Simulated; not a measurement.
# ZnNi4Ho, r2SCAN +U: a self-consistent calculation at fixed positions

Program: an electronic-structure code (development build), plane waves with its own PAW datasets. The cell is a known structure type with other elements put in, then strained and with its atoms displaced. It was generated, and needn't be a real material.

## Input

Lengths are in Å, energies in eV and positions fractional. Keys for the starting density, mixing and convergence are left out.

```yaml
crystal:
  lattice:
    - [0.068848, 3.58894, 3.333501]
    - [3.480836, -0.011179, 3.413528]
    - [3.352943, 3.541075, 0.116714]
  atoms:
    - { symbol: Zn, position: [0.221594, 0.290553, 0.234113] }
    - { symbol: Ni, position: [0.638832, 0.54701, 0.683355] }
    - { symbol: Ni, position: [0.104349, 0.635814, 0.660797] }
    - { symbol: Ni, position: [0.646706, 0.655922, 0.05698] }
    - { symbol: Ni, position: [0.605177, 0.055594, 0.683392] }
    - { symbol: Ho, position: [0.967094, 0.028829, 0.020191] }
kpoints:
  mp_grid: { grid: [5, 5, 5], shift: [0.5, 0.0, 0.0] }
magnetization:
  spin_polarized: false
scf:
  occupations: { method: fermi_dirac, width: 0.06 }
hamiltonian:
  pseudopotentials: { kind: paw }
  xc: r2scan
  hubbard:
    projectors: all-electron-ortho-atomic
    sites: [{ species: Zn, l: d, u_eff: 8.34 }]
basis:
  ecutwfc: 500
```

## Result

- Free energy: -38033.2939 eV per cell, -6338.8823 eV per atom (its zero depends on the PAW datasets)
- Energy extrapolated to zero smearing: -38033.1771 eV per cell
- Valence electrons: 105
- k-points at the start of the run: 63
- Spin: not polarised

Electrons near each atom are the smooth valence density's integral over a sphere (radii in Å: Zn 1.40, Ni 1.38, Ho 1.40). The spheres may overlap, only waves up to 11 Å⁻¹ are summed, and the values aren't ionic charges.

| Atom | Electrons |
|---|---|
| Zn 1 | 11.35 |
| Ni 2 | 18.07 |
| Ni 3 | 18.22 |
| Ni 4 | 18.83 |
| Ni 5 | 18.46 |
| Ho 6 | 19.16 |

Eigenvalues of the Hubbard occupation matrices (for one spin):

- Zn 1 3d: 1.00 1.00 1.00 1.00 1.00

Long-wave Fourier components of the smooth valence density, as its integral over the cell times exp(-iG·r), in electrons:

| h k l | d, Å | Re | Im |
|---|---|---|---|
| 0 1 0 | 4.034 | -5.53 | 11.2 |
| 1 1 1 | 4.018 | -4.51 | -14.1 |
| 1 0 0 | 3.900 | -1.67 | 17.6 |
| 0 0 1 | 3.830 | 10.3 | 23.6 |
| 1 0 1 | 3.570 | -6.66 | -0.11 |
| 0 1 1 | 3.378 | -1.70 | -2.78 |
| 1 1 0 | 3.311 | -1.98 | 0.75 |
| 1 -1 0 | 2.475 | 16.4 | 2.92 |
| 2 1 1 | 2.442 | 18.1 | 7.02 |
| 1 2 1 | 2.437 | 21.8 | -22.1 |
| 1 1 2 | 2.432 | 19.7 | -10.5 |
| 0 1 -1 | 2.414 | 19.9 | 6.16 |
| 1 0 -1 | 2.298 | 18.1 | 15.0 |
| 1 -1 1 | 2.142 | 34.3 | -14.6 |

This state isn't known to be the ground state.
